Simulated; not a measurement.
# S2Te2, BLYP: a self-consistent calculation at fixed positions

Program: an electronic-structure code (development build), plane waves with its own PAW datasets. The cell is a known structure type with other elements put in, then strained and with its atoms displaced. It was generated, and needn't be a real material.

## Input

Lengths are in Å, energies in eV and positions fractional. Keys for the starting density, mixing and convergence are left out.

```yaml
crystal:
  lattice:
    - [2.09856, 3.629523, -0.000656]
    - [-2.098468, 3.62947, -0.003121]
    - [0.0034, -0.003007, 5.77771]
  atoms:
    - { symbol: S, position: [0.030869, 0.01488, 0.994422] }
    - { symbol: S, position: [0.875932, 0.102906, 0.533541] }
    - { symbol: Te, position: [0.307583, 0.362694, 0.235121] }
    - { symbol: Te, position: [0.635493, 0.621268, 0.753789] }
kpoints:
  mp_grid: { grid: [5, 5, 3], shift: [0.0, 0.0, 0.5] }
magnetization:
  spin_polarized: false
scf:
  occupations: { method: fermi_dirac }
  lower_state_search: "off"
hamiltonian:
  pseudopotentials: { kind: paw }
  xc: blyp
basis:
  ecutwfc: 420
```

## Result

- Free energy: -15803.6936 eV per cell, -3950.9234 eV per atom (its zero depends on the PAW datasets)
- Energy extrapolated to zero smearing: -15803.6489 eV per cell
- Valence electrons: 44
- k-points at the start of the run: 38
- Spin: not polarised

Electrons near each atom are the smooth valence density's integral over a sphere (radii in Å: S 1.32, Te 1.40). The spheres may overlap, only waves up to 11 Å⁻¹ are summed, and the values aren't ionic charges.

| Atom | Electrons |
|---|---|
| S 1 | 5.34 |
| S 2 | 5.43 |
| Te 3 | 14.03 |
| Te 4 | 14.23 |

Long-wave Fourier components of the smooth valence density, as its integral over the cell times exp(-iG·r), in electrons:

| h k l | d, Å | Re | Im |
|---|---|---|---|
| 0 0 1 | 5.778 | 1.67 | 1.20 |
| 1 0 0 | 3.634 | -5.16 | -0.23 |
| 0 1 0 | 3.633 | -8.73 | -3.11 |
| 1 1 0 | 3.630 | 0.97 | -1.79 |
| 0 1 -1 | 3.078 | 13.4 | 1.02 |
| 1 0 1 | 3.076 | -16.2 | -5.48 |
| 1 0 -1 | 3.075 | 16.8 | -0.61 |
| 1 1 -1 | 3.075 | -18.3 | -5.37 |
| 0 1 1 | 3.074 | -13.7 | 0.65 |
| 1 1 1 | 3.072 | 17.4 | 4.28 |
| 0 0 2 | 2.889 | -13.2 | -2.10 |
| 0 1 -2 | 2.263 | 13.4 | -0.71 |
| 1 0 2 | 2.262 | 8.15 | 1.83 |
| 1 1 -2 | 2.261 | 4.48 | 0.62 |

This state isn't known to be the ground state.
